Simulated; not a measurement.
# C8Ca4, a composed functional: a self-consistent calculation at fixed positions

Program: an electronic-structure code (development build), plane waves with its own PAW datasets. The cell is strained, with displaced atoms. It was generated, and needn't be a real material.

## Input

Lengths are in Å, energies in eV and positions fractional. Keys for the starting density, mixing and convergence are left out.

```yaml
crystal:
  lattice:
    - [4.17803121, 5.79442206, 0.0166617]
    - [4.20153099, -5.82575572, -0.0481232]
    - [0.1848482, 0.20687383, -3.97941737]
  atoms:
    - { symbol: C, position: [0.30199016, 0.05037669, 0.80790603] }
    - { symbol: C, position: [0.68020448, 0.94785939, 0.17005855] }
    - { symbol: Ca, position: [0.52507465, 0.24523453, 0.28748695] }
    - { symbol: Ca, position: [0.47491719, 0.76429765, 0.72197539] }
    - { symbol: Ca, position: [0.98144866, 0.76927991, 0.21369764] }
    - { symbol: Ca, position: [0.01563229, 0.22207798, 0.77393413] }
    - { symbol: C, position: [0.18296133, 0.93954072, 0.68087174] }
    - { symbol: C, position: [0.81195559, 0.05377986, 0.32220652] }
    - { symbol: C, position: [0.74354391, 0.41962492, 0.67061349] }
    - { symbol: C, position: [0.24871945, 0.57528561, 0.32177723] }
    - { symbol: C, position: [0.74481199, 0.58399552, 0.84255847] }
    - { symbol: C, position: [0.24911014, 0.44093169, 0.20022182] }
kpoints:
  mp_grid: { grid: [3, 3, 5], shift: [0.0, 0.0, 0.5] }
magnetization:
  spin_polarized: false
scf:
  occupations: { method: fermi_dirac }
  lower_state_search: "off"
hamiltonian:
  pseudopotentials: { kind: paw }
  xc: { exchange: r2scan, correlation: pbe }
basis:
  ecutwfc: 500
```

## Result

- Free energy: -9298.1389 eV per cell, -774.8449 eV per atom (its zero depends on the PAW datasets)
- Energy extrapolated to zero smearing: -9298.1389 eV per cell
- Valence electrons: 72
- k-points at the start of the run: 23
- Spin: not polarised

Electrons near each atom are the smooth valence density's integral over a sphere (radii in Å: C 1.06, Ca 1.40). The spheres may overlap, only waves up to 11 Å⁻¹ are summed, and the values aren't ionic charges.

| Atom | Electrons |
|---|---|
| C 1 | 4.66 |
| C 2 | 4.41 |
| Ca 3 | 8.42 |
| Ca 4 | 8.42 |
| Ca 5 | 8.44 |
| Ca 6 | 8.39 |
| C 7 | 4.69 |
| C 8 | 4.43 |
| C 9 | 4.01 |
| C 10 | 4.75 |
| C 11 | 4.00 |
| C 12 | 4.72 |

Long-wave Fourier components of the smooth valence density, as its integral over the cell times exp(-iG·r), in electrons:

| h k l | d, Å | Re | Im |
|---|---|---|---|
| 0 1 0 | 6.815 | 4.34 | 0.65 |
| 1 0 0 | 6.763 | 0.05 | -0.06 |
| 1 -1 0 | 5.804 | 0.42 | 0.11 |
| 1 1 0 | 4.184 | 2.62 | 0.30 |
| 0 0 1 | 3.980 | -0.47 | -0.14 |
| 1 0 1 | 3.536 | 5.38 | 0.88 |
| 1 -2 0 | 3.523 | 0.50 | 0.47 |
| 2 -1 0 | 3.501 | 9.01 | 0.23 |
| 0 1 1 | 3.457 | 0.24 | 3.03 |
| 0 1 -1 | 3.417 | 0.35 | -0.15 |
| 0 2 0 | 3.407 | -9.56 | -0.11 |
| 2 0 0 | 3.381 | 5.25 | -0.80 |
| 1 -1 1 | 3.356 | -1.58 | 0.24 |
| 1 0 -1 | 3.333 | 0.15 | 0.67 |

This state isn't known to be the ground state.
